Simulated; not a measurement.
# Hg4O2F2Cl2, r2SCAN: a self-consistent calculation at fixed positions

Program: an electronic-structure code (development build), plane waves with its own PAW datasets. The cell is a known structure type with other elements put in, at an estimated volume. It was generated, and needn't be a real material.

## Input

Lengths are in Å, energies in eV and positions fractional. Keys for the starting density, mixing and convergence are left out.

```yaml
crystal:
  lattice:
    - [-5.599104, 0.0, 0.0]
    - [0.0, -5.599104, 0.0]
    - [0.0, 2.799552, 6.137387]
  atoms:
    - { symbol: Hg, position: [0.7806, 0.89638, 0.29276] }
    - { symbol: Hg, position: [0.2194, 0.39638, 0.29276] }
    - { symbol: Hg, position: [0.7806, 0.60362, 0.70724] }
    - { symbol: Hg, position: [0.2194, 0.10362, 0.70724] }
    - { symbol: O, position: [0.0, 0.25, 0.5] }
    - { symbol: O, position: [0.0, 0.75, 0.5] }
    - { symbol: F, position: [0.5, 0.25, 0.5] }
    - { symbol: F, position: [0.5, 0.75, 0.5] }
    - { symbol: Cl, position: [0.7803, 0.25, 0.0] }
    - { symbol: Cl, position: [0.2197, 0.75, 0.0] }
kpoints:
  mp_grid: { grid: [3, 4, 3], shift: [0.0, 0.0, 0.0] }
magnetization:
  spin_polarized: false
scf:
  occupations: { method: fermi_dirac }
  lower_state_search: "off"
hamiltonian:
  pseudopotentials: { kind: paw }
  xc: r2scan
basis:
  ecutwfc: 500
```

## Result

- Free energy: -60229.9614 eV per cell, -6022.9961 eV per atom (its zero depends on the PAW datasets)
- Energy extrapolated to zero smearing: -60229.9387 eV per cell
- Valence electrons: 120
- k-points at the start of the run: 14
- Spin: not polarised

Electrons near each atom are the smooth valence density's integral over a sphere (radii in Å: Hg 1.40, O 0.95, F 0.96, Cl 1.28). The spheres may overlap, only waves up to 11 Å⁻¹ are summed, and the values aren't ionic charges.

| Atom | Electrons |
|---|---|
| Hg 1 | 18.33 |
| Hg 2 | 18.33 |
| Hg 3 | 18.33 |
| Hg 4 | 18.33 |
| O 5 | 5.56 |
| O 6 | 5.56 |
| F 7 | 6.66 |
| F 8 | 6.66 |
| Cl 9 | 6.09 |
| Cl 10 | 6.09 |

Long-wave Fourier components of the smooth valence density, as its integral over the cell times exp(-iG·r), in electrons:

| h k l | d, Å | Re | Im |
|---|---|---|---|
| 0 0 1 | 6.137 | -31.4 | 0.00 |
| 1 0 0 | 5.599 | 13.3 | 0.00 |
| 1 0 1 | 4.136 | 0.85 | 0.00 |
| 1 0 -1 | 4.136 | 0.85 | 0.00 |
| 1 1 0 | 3.768 | -25.6 | 0.00 |
| 1 1 -1 | 3.768 | -25.6 | 0.00 |
| 1 -1 0 | 3.768 | 25.6 | 0.00 |
| 1 -1 1 | 3.768 | 25.6 | 0.00 |
| 0 0 2 | 3.069 | -16.4 | 0.00 |
| 1 1 1 | 2.845 | 49.8 | 0.00 |
| 1 1 -2 | 2.845 | 49.8 | 0.00 |
| 1 -1 2 | 2.845 | -49.8 | 0.00 |
| 1 -1 -1 | 2.845 | -49.8 | 0.00 |
| 0 2 -1 | 2.800 | -34.2 | 0.00 |

This state isn't known to be the ground state.
